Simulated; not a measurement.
# Ca6MoSb2, r2SCAN: a self-consistent calculation at fixed positions

Program: an electronic-structure code (development build), plane waves with its own PAW datasets. The cell is a known structure type with other elements put in, at an estimated volume. It was generated, and needn't be a real material.

## Input

Lengths are in Å, energies in eV and positions fractional. Keys for the starting density, mixing and convergence are left out.

```yaml
crystal:
  lattice:
    - [4.03952251, 6.99665546, 0.0]
    - [-4.03952251, 6.99665546, 0.0]
    - [0.0, 0.0, 4.34038663]
  atoms:
    - { symbol: Ca, position: [0.2407, 0.7593, 0.0] }
    - { symbol: Ca, position: [0.7593, 0.0, 0.0] }
    - { symbol: Ca, position: [0.0, 0.2407, 0.0] }
    - { symbol: Mo, position: [0.0, 0.0, 0.5] }
    - { symbol: Ca, position: [0.6041, 0.3959, 0.5] }
    - { symbol: Ca, position: [0.3959, 0.0, 0.5] }
    - { symbol: Ca, position: [0.0, 0.6041, 0.5] }
    - { symbol: Sb, position: [0.3333, 0.3334, 0.0] }
    - { symbol: Sb, position: [0.6667, 0.6666, 0.0] }
kpoints:
  mp_grid: { grid: [3, 3, 4], shift: [0.0, 0.0, 0.0] }
magnetization:
  spin_polarized: false
scf:
  occupations: { method: fermi_dirac }
  lower_state_search: "off"
hamiltonian:
  pseudopotentials: { kind: paw }
  xc: r2scan
basis:
  ecutwfc: 500
```

## Result

- Free energy: -28898.3611 eV per cell, -3210.9290 eV per atom (its zero depends on the PAW datasets)
- Energy extrapolated to zero smearing: -28898.2643 eV per cell
- Valence electrons: 104
- k-points at the start of the run: 12
- Spin: not polarised

Electrons near each atom are the smooth valence density's integral over a sphere (radii in Å: Ca 1.40, Mo 1.40, Sb 1.40). The spheres may overlap, only waves up to 11 Å⁻¹ are summed, and the values aren't ionic charges.

| Atom | Electrons |
|---|---|
| Ca 1 | 8.61 |
| Ca 2 | 8.61 |
| Ca 3 | 8.61 |
| Mo 4 | 12.71 |
| Ca 5 | 8.43 |
| Ca 6 | 8.43 |
| Ca 7 | 8.43 |
| Sb 8 | 13.30 |
| Sb 9 | 13.30 |

Long-wave Fourier components of the smooth valence density, as its integral over the cell times exp(-iG·r), in electrons:

| h k l | d, Å | Re | Im |
|---|---|---|---|
| 0 1 0 | 6.997 | 3.75 | 0.00 |
| 1 1 0 | 6.997 | 3.77 | 0.00 |
| 1 0 0 | 6.997 | 3.77 | 0.00 |
| 0 0 1 | 4.340 | 12.7 | 0.00 |
| 1 2 0 | 4.040 | 17.1 | -2.09 |
| 1 -1 0 | 4.040 | 17.1 | -2.09 |
| 2 1 0 | 4.040 | 17.1 | 2.09 |
| 0 1 1 | 3.688 | -8.74 | 0.00 |
| 0 1 -1 | 3.688 | -8.74 | 0.00 |
| 1 0 1 | 3.688 | -8.73 | 0.00 |
| 1 0 -1 | 3.688 | -8.73 | 0.00 |
| 1 1 1 | 3.688 | -8.73 | 0.00 |
| 1 1 -1 | 3.688 | -8.73 | 0.00 |
| 0 2 0 | 3.498 | 2.15 | 0.00 |

This state isn't known to be the ground state.
